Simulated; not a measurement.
# Ba2OsBr6, a composed functional: a self-consistent calculation at fixed positions

Program: an electronic-structure code (development build), plane waves with its own PAW datasets. The cell is a known structure type with other elements put in, then strained and with its atoms displaced. It was generated, and needn't be a real material.

## Input

Lengths are in Å, energies in eV and positions fractional. Keys for the starting density, mixing and convergence are left out.

```yaml
crystal:
  lattice:
    - [0.076098, 5.051328, 5.13464]
    - [5.024996, 0.070977, 5.139761]
    - [5.061291, 5.092745, 0.034681]
  atoms:
    - { symbol: Ba, position: [0.238156, 0.24688, 0.278629] }
    - { symbol: Ba, position: [0.695721, 0.777776, 0.771469] }
    - { symbol: Os, position: [0.98579, 0.990792, 0.011533] }
    - { symbol: Br, position: [0.795472, 0.234037, 0.221229] }
    - { symbol: Br, position: [0.234975, 0.747055, 0.287615] }
    - { symbol: Br, position: [0.250695, 0.761537, 0.720055] }
    - { symbol: Br, position: [0.753825, 0.266779, 0.745652] }
    - { symbol: Br, position: [0.254772, 0.2201, 0.769581] }
    - { symbol: Br, position: [0.737515, 0.763856, 0.27498] }
kpoints:
  mp_grid: { grid: [3, 3, 3], shift: [0.5, 0.5, 0.5] }
magnetization:
  spin_polarized: false
scf:
  occupations: { method: methfessel_paxton, width: 0.1345 }
  lower_state_search: "off"
hamiltonian:
  pseudopotentials: { kind: paw }
  xc: { exchange: r2scan, correlation: pbesol }
basis:
  ecutwfc: 500
```

## Result

- Free energy: -40168.2621 eV per cell, -4463.1402 eV per atom (its zero depends on the PAW datasets)
- Energy extrapolated to zero smearing: -40168.2621 eV per cell
- Valence electrons: 78
- k-points at the start of the run: 14
- Spin: not polarised

Electrons near each atom are the smooth valence density's integral over a sphere (radii in Å: Ba 1.40, Os 1.40, Br 1.40). The spheres may overlap, only waves up to 11 Å⁻¹ are summed, and the values aren't ionic charges.

| Atom | Electrons |
|---|---|
| Ba 1 | 7.27 |
| Ba 2 | 7.28 |
| Os 3 | 15.01 |
| Br 4 | 6.39 |
| Br 5 | 6.17 |
| Br 6 | 6.21 |
| Br 7 | 6.22 |
| Br 8 | 6.23 |
| Br 9 | 6.27 |

Long-wave Fourier components of the smooth valence density, as its integral over the cell times exp(-iG·r), in electrons:

| h k l | d, Å | Re | Im |
|---|---|---|---|
| 1 1 1 | 5.905 | 14.8 | 0.89 |
| 0 0 1 | 5.852 | 11.5 | -0.74 |
| 0 1 0 | 5.795 | 16.7 | 0.83 |
| 1 0 0 | 5.787 | 13.3 | 0.57 |
| 1 1 0 | 5.120 | 10.6 | -2.00 |
| 1 0 1 | 5.035 | 10.7 | -0.50 |
| 0 1 1 | 5.004 | 10.9 | -1.66 |
| 2 1 1 | 3.600 | 11.3 | 3.64 |
| 1 2 1 | 3.592 | 11.9 | -1.02 |
| 1 1 2 | 3.590 | 12.0 | -3.30 |
| 0 1 -1 | 3.580 | 11.9 | -1.05 |
| 1 0 -1 | 3.565 | 11.4 | 7.13 |
| 1 -1 0 | 3.510 | 11.2 | 3.06 |
| 2 2 1 | 3.094 | 7.42 | 1.96 |

This state isn't known to be the ground state.
